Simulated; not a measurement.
# Y2F8Ge2K2, r2SCAN: a self-consistent calculation at fixed positions

Program: an electronic-structure code (development build), plane waves with its own PAW datasets. The cell is a known structure type with other elements put in, at an estimated volume. It was generated, and needn't be a real material.

## Input

Lengths are in Å, energies in eV and positions fractional. Keys for the starting density, mixing and convergence are left out.

```yaml
crystal:
  lattice:
    - [5.964923, 0.0, 0.0]
    - [0.0, 6.158107, 0.0]
    - [-2.467452, 0.0, 7.493769]
  atoms:
    - { symbol: "Y", position: [0.26828, 0.29671, 0.44717] }
    - { symbol: "Y", position: [0.73172, 0.79671, 0.55283] }
    - { symbol: F, position: [0.4918, 0.0366, 0.7121] }
    - { symbol: F, position: [0.5082, 0.5366, 0.2879] }
    - { symbol: F, position: [0.5356, 0.5204, 0.7271] }
    - { symbol: F, position: [0.4644, 0.0204, 0.2729] }
    - { symbol: Ge, position: [0.2825, 0.7623, 0.6787] }
    - { symbol: Ge, position: [0.7175, 0.2623, 0.3213] }
    - { symbol: F, position: [0.9173, 0.26, 0.154] }
    - { symbol: F, position: [0.0827, 0.76, 0.846] }
    - { symbol: F, position: [0.07, 0.7017, 0.4205] }
    - { symbol: F, position: [0.93, 0.2017, 0.5795] }
    - { symbol: K, position: [0.7537, 0.7864, 0.0623] }
    - { symbol: K, position: [0.2463, 0.2864, 0.9377] }
kpoints:
  mp_grid: { grid: [3, 3, 3], shift: [0.5, 0.0, 0.0] }
magnetization:
  spin_polarized: false
scf:
  occupations: { method: fermi_dirac }
  lower_state_search: "off"
hamiltonian:
  pseudopotentials: { kind: paw }
  xc: r2scan
basis:
  ecutwfc: 500
```

## Result

- Free energy: -25894.5176 eV per cell, -1849.6084 eV per atom (its zero depends on the PAW datasets)
- Energy extrapolated to zero smearing: -25894.3884 eV per cell
- Valence electrons: 124
- k-points at the start of the run: 10
- Spin: not polarised

Electrons near each atom are the smooth valence density's integral over a sphere (radii in Å: Y 1.40, F 0.96, Ge 1.40, K 1.40). The spheres may overlap, only waves up to 11 Å⁻¹ are summed, and the values aren't ionic charges.

| Atom | Electrons |
|---|---|
| Y 1 | 8.71 |
| Y 2 | 8.71 |
| F 3 | 6.71 |
| F 4 | 6.71 |
| F 5 | 6.71 |
| F 6 | 6.71 |
| Ge 7 | 13.00 |
| Ge 8 | 13.00 |
| F 9 | 6.71 |
| F 10 | 6.71 |
| F 11 | 6.71 |
| F 12 | 6.71 |
| K 13 | 7.80 |
| K 14 | 7.80 |

Long-wave Fourier components of the smooth valence density, as its integral over the cell times exp(-iG·r), in electrons:

| h k l | d, Å | Re | Im |
|---|---|---|---|
| 0 0 1 | 7.494 | -23.7 | 0.00 |
| 1 0 0 | 5.666 | -9.13 | 0.00 |
| 1 0 -1 | 5.405 | -16.8 | 0.00 |
| 0 1 1 | 4.758 | -24.1 | 3.86 |
| 0 1 -1 | 4.758 | 24.1 | -3.86 |
| 1 1 0 | 4.170 | 7.18 | 2.94 |
| 1 -1 0 | 4.170 | -7.18 | 2.94 |
| 1 1 -1 | 4.062 | -8.80 | -3.28 |
| 1 -1 -1 | 4.062 | 8.80 | -3.28 |
| 1 0 1 | 3.962 | 24.7 | 0.00 |
| 0 0 2 | 3.747 | -14.7 | 0.00 |
| 1 0 -2 | 3.703 | 15.5 | 0.00 |
| 1 1 1 | 3.332 | -9.29 | 0.66 |
| 1 -1 1 | 3.332 | 9.29 | 0.66 |

This state isn't known to be the ground state.
